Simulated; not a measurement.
# Yb2C2As6H6, PBE: a self-consistent calculation at fixed positions

Program: an electronic-structure code (development build), plane waves with its own PAW datasets. The cell is a known structure type with other elements put in, then strained and with its atoms displaced. It was generated, and needn't be a real material.

## Input

Lengths are in Å, energies in eV and positions fractional. Keys for the starting density, mixing and convergence are left out.

```yaml
crystal:
  lattice:
    - [3.042874, 5.058479, -0.009165]
    - [-3.016714, 5.043368, 0.086194]
    - [-0.120937, 0.056402, 7.461106]
  atoms:
    - { symbol: Yb, position: [0.000174, 0.99944, 0.999194] }
    - { symbol: Yb, position: [0.006107, 0.991919, 0.497459] }
    - { symbol: C, position: [0.332307, 0.333587, 0.251552] }
    - { symbol: C, position: [0.664967, 0.668349, 0.751217] }
    - { symbol: As, position: [0.318865, 0.081874, 0.251314] }
    - { symbol: As, position: [0.911099, 0.39797, 0.752645] }
    - { symbol: As, position: [0.603014, 0.315695, 0.252153] }
    - { symbol: As, position: [0.684354, 0.912262, 0.749254] }
    - { symbol: As, position: [0.077225, 0.604831, 0.248797] }
    - { symbol: As, position: [0.399241, 0.688111, 0.748326] }
    - { symbol: H, position: [0.526569, 0.906431, 0.246618] }
    - { symbol: H, position: [0.092287, 0.432741, 0.749368] }
    - { symbol: H, position: [0.559877, 0.531837, 0.250258] }
    - { symbol: H, position: [0.473993, 0.087879, 0.750445] }
    - { symbol: H, position: [0.903743, 0.571344, 0.246899] }
    - { symbol: H, position: [0.434549, 0.467678, 0.748344] }
kpoints:
  mp_grid: { grid: [4, 4, 3], shift: [0.0, 0.5, 0.5] }
magnetization:
  spin_polarized: false
scf:
  occupations: { method: fermi_dirac }
  lower_state_search: "off"
hamiltonian:
  pseudopotentials: { kind: paw }
  xc: pbe
basis:
  ecutwfc: 420
```

## Result

- Free energy: -57295.9509 eV per cell, -3580.9969 eV per atom (its zero depends on the PAW datasets)
- Energy extrapolated to zero smearing: -57295.8459 eV per cell
- Valence electrons: 152
- k-points at the start of the run: 24
- Spin: not polarised

Electrons near each atom are the smooth valence density's integral over a sphere (radii in Å: Yb 1.40, C 1.06, As 1.40, H 0.66). The spheres may overlap, only waves up to 11 Å⁻¹ are summed, and the values aren't ionic charges.

| Atom | Electrons |
|---|---|
| Yb 1 | 22.16 |
| Yb 2 | 22.15 |
| C 3 | 5.66 |
| C 4 | 5.96 |
| As 5 | 15.80 |
| As 6 | 15.65 |
| As 7 | 15.68 |
| As 8 | 15.88 |
| As 9 | 15.62 |
| As 10 | 15.77 |
| H 11 | 1.10 |
| H 12 | 1.09 |
| H 13 | 1.11 |
| H 14 | 1.08 |
| H 15 | 1.20 |
| H 16 | 1.03 |

Long-wave Fourier components of the smooth valence density, as its integral over the cell times exp(-iG·r), in electrons:

| h k l | d, Å | Re | Im |
|---|---|---|---|
| 0 0 1 | 7.458 | -0.16 | -0.24 |
| 1 0 0 | 5.207 | 27.3 | 0.23 |
| 0 1 0 | 5.182 | 27.8 | 1.89 |
| 1 1 0 | 5.050 | 27.2 | -0.57 |
| 0 1 1 | 4.328 | -23.8 | -1.13 |
| 1 0 -1 | 4.309 | 24.0 | 1.43 |
| 1 0 1 | 4.231 | -22.6 | 0.29 |
| 1 1 1 | 4.212 | 23.7 | -0.30 |
| 0 1 -1 | 4.187 | 23.0 | -0.60 |
| 1 1 -1 | 4.152 | -24.1 | -0.38 |
| 0 0 2 | 3.729 | -42.0 | 1.16 |
| 0 1 2 | 3.079 | 44.7 | 0.83 |
| 1 0 -2 | 3.060 | 44.4 | -2.23 |
| 1 -1 0 | 3.029 | 14.9 | -2.48 |

This state isn't known to be the ground state.
